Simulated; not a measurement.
# I3CLi6, PBE: a self-consistent calculation at fixed positions

Program: an electronic-structure code (development build), plane waves with its own PAW datasets. The cell is a known structure type with other elements put in, at an estimated volume. It was generated, and needn't be a real material.

## Input

Lengths are in Å, energies in eV and positions fractional. Keys for the starting density, mixing and convergence are left out.

```yaml
crystal:
  lattice:
    - [0.0, 4.804211, 4.804211]
    - [4.804211, 0.0, 4.804211]
    - [4.804211, 4.804211, 0.0]
  atoms:
    - { symbol: I, position: [0.0, 0.0, 0.0] }
    - { symbol: I, position: [0.25, 0.25, 0.25] }
    - { symbol: I, position: [0.75, 0.75, 0.75] }
    - { symbol: C, position: [0.5, 0.5, 0.5] }
    - { symbol: Li, position: [0.6779, 0.3221, 0.6779] }
    - { symbol: Li, position: [0.6779, 0.3221, 0.3221] }
    - { symbol: Li, position: [0.3221, 0.6779, 0.3221] }
    - { symbol: Li, position: [0.3221, 0.6779, 0.6779] }
    - { symbol: Li, position: [0.6779, 0.6779, 0.3221] }
    - { symbol: Li, position: [0.3221, 0.3221, 0.6779] }
kpoints:
  mp_grid: { grid: [3, 3, 3], shift: [0.0, 0.0, 0.0] }
magnetization:
  spin_polarized: false
scf:
  occupations: { method: fermi_dirac, width: 0.0868 }
  lower_state_search: "off"
hamiltonian:
  pseudopotentials: { kind: paw }
  xc: pbe
basis:
  ecutwfc: 420
```

## Result

- Free energy: -24019.3036 eV per cell, -2401.9304 eV per atom (its zero depends on the PAW datasets)
- Energy extrapolated to zero smearing: -24019.2043 eV per cell
- Valence electrons: 73
- k-points at the start of the run: 4
- Spin: not polarised

Electrons near each atom are the smooth valence density's integral over a sphere (radii in Å: I 1.40, C 1.06, Li 1.40). The spheres may overlap, only waves up to 11 Å⁻¹ are summed, and the values aren't ionic charges.

| Atom | Electrons |
|---|---|
| I 1 | 15.12 |
| I 2 | 15.06 |
| I 3 | 15.06 |
| C 4 | 4.05 |
| Li 5 | 3.34 |
| Li 6 | 3.34 |
| Li 7 | 3.34 |
| Li 8 | 3.34 |
| Li 9 | 3.34 |
| Li 10 | 3.34 |

Long-wave Fourier components of the smooth valence density, as its integral over the cell times exp(-iG·r), in electrons:

| h k l | d, Å | Re | Im |
|---|---|---|---|
| 0 0 1 | 5.547 | 4.17 | 0.00 |
| 0 1 0 | 5.547 | 4.17 | 0.00 |
| 1 0 0 | 5.547 | 4.17 | 0.00 |
| 1 1 1 | 5.547 | 4.17 | 0.00 |
| 0 1 1 | 4.804 | -3.56 | 0.00 |
| 1 0 1 | 4.804 | -3.56 | 0.00 |
| 1 1 0 | 4.804 | -3.56 | 0.00 |
| 0 1 -1 | 3.397 | 35.8 | 0.00 |
| 1 0 -1 | 3.397 | 35.8 | 0.00 |
| 1 1 2 | 3.397 | 35.8 | 0.00 |
| 1 2 1 | 3.397 | 35.8 | 0.00 |
| 1 -1 0 | 3.397 | 35.8 | 0.00 |
| 2 1 1 | 3.397 | 35.8 | 0.00 |
| 0 1 2 | 2.897 | 7.57 | 0.00 |

This state isn't known to be the ground state.
